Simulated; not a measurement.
# Cl6B2YSi2Pt2, BLYP: a self-consistent calculation at fixed positions

Program: an electronic-structure code (development build), plane waves with its own PAW datasets. The cell is a stack of two films. It was generated, and needn't be a real material.

## Input

Lengths are in Å, energies in eV and positions fractional. Keys for the starting density, mixing and convergence are left out.

```yaml
crystal:
  lattice:
    - [5.050993, -0.019005, 0.0049]
    - [2.545157, -5.33207, -0.084903]
    - [0.010671, 0.183864, 11.162339]
  atoms:
    - { symbol: Cl, position: [0.632765, 0.188461, 0.174153] }
    - { symbol: Cl, position: [0.678381, 0.815983, 0.516938] }
    - { symbol: Cl, position: [0.325895, 0.769184, 0.17182] }
    - { symbol: Cl, position: [0.957451, 0.093792, 0.523286] }
    - { symbol: Cl, position: [0.916326, 0.467848, 0.174811] }
    - { symbol: Cl, position: [0.235475, 0.515513, 0.521414] }
    - { symbol: B, position: [0.614093, 0.46834, 0.179806] }
    - { symbol: B, position: [0.968573, 0.805842, 0.529849] }
    - { symbol: "Y", position: [0.682625, 0.336631, 0.737152] }
    - { symbol: Si, position: [0.019393, 0.671387, 0.851233] }
    - { symbol: Si, position: [0.213267, 0.274859, 0.912137] }
    - { symbol: Pt, position: [0.820548, 0.053138, 0.96027] }
    - { symbol: Pt, position: [0.42777, 0.902018, 0.812084] }
kpoints:
  mp_grid: { grid: [4, 4, 2], shift: [0.0, 0.5, 0.5] }
magnetization:
  spin_polarized: false
scf:
  occupations: { method: methfessel_paxton, width: 0.07 }
  lower_state_search: "off"
hamiltonian:
  pseudopotentials: { kind: paw }
  xc: blyp
basis:
  ecutwfc: 420
```

## Result

- Free energy: -37060.6570 eV per cell, -2850.8198 eV per atom (its zero depends on the PAW datasets)
- Energy extrapolated to zero smearing: -37060.6576 eV per cell
- Valence electrons: 103
- k-points at the start of the run: 16
- Spin: not polarised

Electrons near each atom are the smooth valence density's integral over a sphere (radii in Å: Cl 1.28, B 1.15, Y 1.40, Si 1.40, Pt 1.40). The spheres may overlap, only waves up to 11 Å⁻¹ are summed, and the values aren't ionic charges.

| Atom | Electrons |
|---|---|
| Cl 1 | 6.57 |
| Cl 2 | 6.76 |
| Cl 3 | 6.38 |
| Cl 4 | 6.50 |
| Cl 5 | 6.65 |
| Cl 6 | 6.49 |
| B 7 | 4.37 |
| B 8 | 4.64 |
| Y 9 | 8.75 |
| Si 10 | 3.42 |
| Si 11 | 3.54 |
| Pt 12 | 16.96 |
| Pt 13 | 16.97 |

Long-wave Fourier components of the smooth valence density, as its integral over the cell times exp(-iG·r), in electrons:

| h k l | d, Å | Re | Im |
|---|---|---|---|
| 0 0 1 | 11.158 | 15.9 | 18.2 |
| 0 0 2 | 5.579 | 1.85 | 1.27 |
| 0 1 0 | 5.320 | 18.1 | 0.14 |
| 0 1 -1 | 4.865 | 15.4 | -20.4 |
| 0 1 1 | 4.742 | 11.1 | 7.41 |
| 1 1 0 | 4.576 | 11.8 | 1.26 |
| 1 0 0 | 4.550 | -4.73 | 15.2 |
| 1 1 -1 | 4.252 | 0.91 | 1.75 |
| 1 0 1 | 4.237 | -3.16 | -0.30 |
| 1 1 1 | 4.216 | 11.1 | -2.18 |
| 1 0 -1 | 4.190 | -3.21 | 15.2 |
| 0 1 -2 | 3.915 | 14.6 | -16.1 |
| 0 1 2 | 3.788 | 6.98 | 14.9 |
| 0 0 3 | 3.719 | -31.4 | 7.89 |

This state isn't known to be the ground state.
